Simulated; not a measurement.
# Tb2Cu2Sb4, r2SCAN: a self-consistent calculation at fixed positions

Program: an electronic-structure code (development build), plane waves with its own PAW datasets. The cell matches entry 1526718 of the Crystallography Open Database, at 0.997 times its volume per atom.

## Input

Lengths are in Å, energies in eV and positions fractional. Keys for the starting density, mixing and convergence are left out.

```yaml
crystal:
  lattice:
    - [4.248017, 0.0, 0.0]
    - [0.0, 4.248017, 0.0]
    - [0.0, 0.0, 9.868685]
  atoms:
    - { symbol: Tb, position: [0.25, 0.25, 0.7448] }
    - { symbol: Tb, position: [0.75, 0.75, 0.2552] }
    - { symbol: Cu, position: [0.75, 0.25, 0.0] }
    - { symbol: Cu, position: [0.25, 0.75, 0.0] }
    - { symbol: Sb, position: [0.75, 0.25, 0.5] }
    - { symbol: Sb, position: [0.25, 0.75, 0.5] }
    - { symbol: Sb, position: [0.25, 0.25, 0.1645] }
    - { symbol: Sb, position: [0.75, 0.75, 0.8355] }
kpoints:
  mp_grid: { grid: [4, 4, 2], shift: [0.5, 0.5, 0.0] }
magnetization:
  spin_polarized: false
scf:
  occupations: { method: fermi_dirac }
  lower_state_search: standard
hamiltonian:
  pseudopotentials: { kind: paw }
  xc: r2scan
basis:
  ecutwfc: 500
```

## Result

- Free energy: -59167.2855 eV per cell, -7395.9107 eV per atom (its zero depends on the PAW datasets)
- Energy extrapolated to zero smearing: -59167.1842 eV per cell
- Valence electrons: 136
- k-points at the start of the run: 16 (the crystal's symmetry wasn't imposed)
- Spin: not polarised

Electrons near each atom are the smooth valence density's integral over a sphere (radii in Å: Tb 1.40, Cu 1.40, Sb 1.40). The spheres may overlap, only waves up to 11 Å⁻¹ are summed, and the values aren't ionic charges.

| Atom | Electrons |
|---|---|
| Tb 1 | 16.84 |
| Tb 2 | 16.84 |
| Cu 3 | 18.57 |
| Cu 4 | 18.57 |
| Sb 5 | 13.20 |
| Sb 6 | 13.20 |
| Sb 7 | 13.33 |
| Sb 8 | 13.33 |

Long-wave Fourier components of the smooth valence density, as its integral over the cell times exp(-iG·r), in electrons:

| h k l | d, Å | Re | Im |
|---|---|---|---|
| 0 0 1 | 9.869 | 22.0 | 0.00 |
| 0 0 2 | 4.934 | 16.0 | 0.00 |
| 0 1 1 | 3.902 | 8.95 | 0.00 |
| 0 1 -1 | 3.902 | -8.95 | 0.00 |
| 1 0 1 | 3.902 | 8.95 | 0.00 |
| 1 0 -1 | 3.902 | -8.95 | 0.00 |
| 0 0 3 | 3.290 | -5.29 | 0.00 |
| 0 1 2 | 3.219 | -18.2 | 0.00 |
| 0 1 -2 | 3.219 | 18.2 | 0.00 |
| 1 0 2 | 3.219 | -18.2 | 0.00 |
| 1 0 -2 | 3.219 | 18.2 | 0.00 |
| 1 1 0 | 3.004 | 6.16 | 0.00 |
| 1 -1 0 | 3.004 | -6.16 | 0.00 |
| 1 1 1 | 2.874 | 3.42 | 0.00 |

This state isn't known to be the ground state.
